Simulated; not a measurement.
# In8Eu4, r2SCAN: a self-consistent calculation at fixed positions

Program: an electronic-structure code (development build), plane waves with its own PAW datasets. The cell is strained, with displaced atoms. It was generated, and needn't be a real material.

## Input

Lengths are in Å, energies in eV and positions fractional. Keys for the starting density, mixing and convergence are left out.

```yaml
crystal:
  lattice:
    - [7.532853, 4.481353, -0.035053]
    - [-2.419509, 4.322972, -2.9e-05]
    - [-0.027699, -0.016046, 7.821107]
  atoms:
    - { symbol: In, position: [0.184776, 0.513068, 0.426147] }
    - { symbol: In, position: [0.682369, 0.986735, 0.455509] }
    - { symbol: In, position: [0.337653, 0.02783, 0.963034] }
    - { symbol: In, position: [0.831636, 0.534697, 0.97579] }
    - { symbol: In, position: [0.169812, 0.48241, 0.064662] }
    - { symbol: In, position: [0.647527, 0.013888, 0.047551] }
    - { symbol: In, position: [0.334629, 0.034379, 0.54425] }
    - { symbol: In, position: [0.871194, 0.440601, 0.599153] }
    - { symbol: Eu, position: [0.004215, 0.979721, 0.23573] }
    - { symbol: Eu, position: [0.50169, 0.425091, 0.3003] }
    - { symbol: Eu, position: [0.026533, 0.031856, 0.738952] }
    - { symbol: Eu, position: [0.508351, 0.536495, 0.763318] }
kpoints:
  mp_grid: { grid: [2, 4, 3], shift: [0.5, 0.5, 0.5] }
magnetization:
  spin_polarized: false
scf:
  occupations: { method: fermi_dirac, width: 0.0449 }
  lower_state_search: standard
hamiltonian:
  pseudopotentials: { kind: paw }
  xc: r2scan
basis:
  ecutwfc: 500
```

## Result

- Free energy: -79990.2811 eV per cell, -6665.8568 eV per atom (its zero depends on the PAW datasets)
- Energy extrapolated to zero smearing: -79990.1729 eV per cell
- Valence electrons: 172
- k-points at the start of the run: 12
- Spin: not polarised

Electrons near each atom are the smooth valence density's integral over a sphere (radii in Å: In 1.40, Eu 1.40). The spheres may overlap, only waves up to 11 Å⁻¹ are summed, and the values aren't ionic charges.

| Atom | Electrons |
|---|---|
| In 1 | 11.60 |
| In 2 | 11.50 |
| In 3 | 11.56 |
| In 4 | 11.49 |
| In 5 | 11.57 |
| In 6 | 11.53 |
| In 7 | 11.56 |
| In 8 | 11.59 |
| Eu 9 | 14.74 |
| Eu 10 | 14.80 |
| Eu 11 | 14.82 |
| Eu 12 | 14.71 |

Long-wave Fourier components of the smooth valence density, as its integral over the cell times exp(-iG·r), in electrons:

| h k l | d, Å | Re | Im |
|---|---|---|---|
| 1 0 0 | 8.762 | 0.04 | -4.44 |
| 0 0 1 | 7.821 | -0.76 | -1.33 |
| 1 0 -1 | 5.858 | 4.40 | 1.31 |
| 1 0 1 | 5.811 | -1.46 | 2.84 |
| 0 1 0 | 4.952 | 2.05 | -9.93 |
| 2 0 0 | 4.381 | 13.2 | -3.06 |
| 1 1 0 | 4.361 | 5.01 | 2.16 |
| 1 -1 0 | 4.263 | 11.2 | -2.82 |
| 0 1 1 | 4.184 | -0.91 | 3.40 |
| 0 1 -1 | 4.184 | 2.03 | 5.21 |
| 0 0 2 | 3.910 | 11.2 | -1.18 |
| 2 0 -1 | 3.835 | 15.0 | -6.04 |
| 1 1 -1 | 3.815 | -41.7 | -3.23 |
| 2 0 1 | 3.809 | -18.9 | 1.64 |

This state isn't known to be the ground state.
